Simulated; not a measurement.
# Li2Br4Rb2, a composed functional: a self-consistent calculation at fixed positions

Program: an electronic-structure code (development build), plane waves with its own PAW datasets. The cell is strained, with displaced atoms. It was generated, and needn't be a real material.

## Input

Lengths are in Å, energies in eV and positions fractional. Keys for the starting density, mixing and convergence are left out.

```yaml
crystal:
  lattice:
    - [-8.5e-05, 4.357076, 0.002128]
    - [7.555849, -2.178686, 0.001864]
    - [-0.002964, -0.003732, -7.635726]
  atoms:
    - { symbol: Li, position: [0.10526, 0.208015, 0.260795] }
    - { symbol: Li, position: [0.907675, 0.798591, 0.747764] }
    - { symbol: Br, position: [0.998377, 0.006103, 0.009269] }
    - { symbol: Br, position: [0.002451, 0.004055, 0.498215] }
    - { symbol: Br, position: [0.31642, 0.6145, 0.746769] }
    - { symbol: Br, position: [0.69144, 0.390969, 0.256067] }
    - { symbol: Rb, position: [0.622047, 0.253674, 0.75069] }
    - { symbol: Rb, position: [0.360074, 0.751127, 0.247571] }
kpoints:
  mp_grid: { grid: [4, 3, 3], shift: [0.0, 0.5, 0.5] }
magnetization:
  spin_polarized: false
scf:
  occupations: { method: fermi_dirac }
  lower_state_search: "off"
hamiltonian:
  pseudopotentials: { kind: paw }
  xc: { exchange: r2scan, correlation: pbesol }
basis:
  ecutwfc: 500
```

## Result

- Free energy: -18192.1712 eV per cell, -2274.0214 eV per atom (its zero depends on the PAW datasets)
- Energy extrapolated to zero smearing: -18192.1712 eV per cell
- Valence electrons: 52
- k-points at the start of the run: 19
- Spin: not polarised

Electrons near each atom are the smooth valence density's integral over a sphere (radii in Å: Li 1.40, Br 1.40, Rb 1.40). The spheres may overlap, only waves up to 11 Å⁻¹ are summed, and the values aren't ionic charges.

| Atom | Electrons |
|---|---|
| Li 1 | 2.80 |
| Li 2 | 2.70 |
| Br 3 | 6.19 |
| Br 4 | 6.20 |
| Br 5 | 6.15 |
| Br 6 | 6.15 |
| Rb 7 | 7.46 |
| Rb 8 | 7.46 |

Long-wave Fourier components of the smooth valence density, as its integral over the cell times exp(-iG·r), in electrons:

| h k l | d, Å | Re | Im |
|---|---|---|---|
| 0 0 1 | 7.636 | -0.43 | -0.44 |
| 0 1 0 | 7.556 | 4.27 | -0.27 |
| 0 1 -1 | 5.373 | -1.63 | 0.55 |
| 0 1 1 | 5.369 | 2.01 | -0.19 |
| 1 -1 0 | 4.187 | 1.28 | -0.37 |
| 1 0 0 | 4.186 | 1.21 | -0.52 |
| 0 0 2 | 3.818 | -14.7 | -0.14 |
| 0 2 0 | 3.778 | -4.40 | -0.12 |
| 1 0 -1 | 3.673 | 2.43 | 0.85 |
| 1 -1 -1 | 3.672 | -2.11 | -0.05 |
| 1 -1 1 | 3.670 | 1.82 | 0.43 |
| 1 0 1 | 3.669 | -2.66 | -0.74 |
| 0 1 -2 | 3.409 | 10.9 | 0.07 |
| 0 1 2 | 3.406 | 12.4 | -0.72 |

This state isn't known to be the ground state.
